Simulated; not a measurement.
# S2F2Nd2, B3LYP: a self-consistent calculation at fixed positions

Program: an electronic-structure code (development build), plane waves with its own PAW datasets. The cell matches entry 1532166 of the Crystallography Open Database, at 0.998 times its volume per atom.

## Input

Lengths are in Å, energies in eV and positions fractional. Keys for the starting density, mixing and convergence are left out.

```yaml
crystal:
  lattice:
    - [3.9366165, 0.0, 0.0]
    - [0.0, 3.9366165, 0.0]
    - [0.0, 0.0, 6.9117907]
  atoms:
    - { symbol: S, position: [0.25, 0.25, 0.6486] }
    - { symbol: S, position: [0.75, 0.75, 0.3514] }
    - { symbol: F, position: [0.75, 0.25, 0.0] }
    - { symbol: F, position: [0.25, 0.75, 0.0] }
    - { symbol: Nd, position: [0.25, 0.25, 0.23007], spin: 3.0 }
    - { symbol: Nd, position: [0.75, 0.75, 0.76993], spin: 3.0 }
kpoints:
  mp_grid: { grid: [2, 2, 1], shift: [0, 0, 0] }
magnetization:
  spin_polarized: true
scf:
  occupations: { method: fermi_dirac, width: 0.0112 }
hamiltonian:
  pseudopotentials: { kind: paw }
  xc: b3lyp
basis:
  ecutwfc: 420
```

## Result

The hybrid ran on the mesh above. Its free energy and density were then corrected to a 5×5×3 mesh, by adding the change that a BLYP run showed between the two meshes.

- Free energy: -18140.1555 eV per cell, -3023.3592 eV per atom (its zero depends on the PAW datasets)
- Valence electrons: 54
- Spin: collinear
- Total spin moment of the cell: about 6.0 μB

Electrons near each atom are the smooth valence density's integral over a sphere (radii in Å: S 1.32, F 0.96, Nd 1.40). The spheres may overlap, only waves up to 11 Å⁻¹ are summed, and the values aren't ionic charges. The spin moments are the program's own, from other spheres that don't overlap.

| Atom | Electrons | Spin moment, μB |
|---|---|---|
| S 1 | 5.49 | -0.04 |
| S 2 | 5.49 | -0.04 |
| F 3 | 6.76 | 0.00 |
| F 4 | 6.76 | 0.00 |
| Nd 5 | 11.33 | 2.95 |
| Nd 6 | 11.33 | 2.95 |

Long-wave Fourier components of the smooth valence density, as its integral over the cell times exp(-iG·r), in electrons:

| h k l | d, Å | Re | Im |
|---|---|---|---|
| 0 0 1 | 6.912 | 10.0 | 0.00 |
| 0 0 2 | 3.456 | -5.01 | 0.00 |
| 0 1 1 | 3.421 | -9.52 | 0.00 |
| 0 1 -1 | 3.421 | 9.52 | 0.00 |
| 1 0 1 | 3.421 | -9.52 | 0.00 |
| 1 0 -1 | 3.421 | 9.52 | 0.00 |
| 1 1 0 | 2.784 | -5.95 | 0.00 |
| 1 -1 0 | 2.784 | 5.96 | 0.00 |
| 0 1 2 | 2.597 | -6.51 | 0.00 |
| 0 1 -2 | 2.597 | 6.51 | 0.00 |
| 1 0 2 | 2.597 | -6.51 | 0.00 |
| 1 0 -2 | 2.597 | 6.51 | 0.00 |
| 1 1 1 | 2.582 | 11.2 | 0.00 |
| 1 1 -1 | 2.582 | 11.2 | 0.00 |

This state isn't known to be the ground state. A hybrid can settle in a wrong state on a partly filled d or f shell, so these values are doubtful.
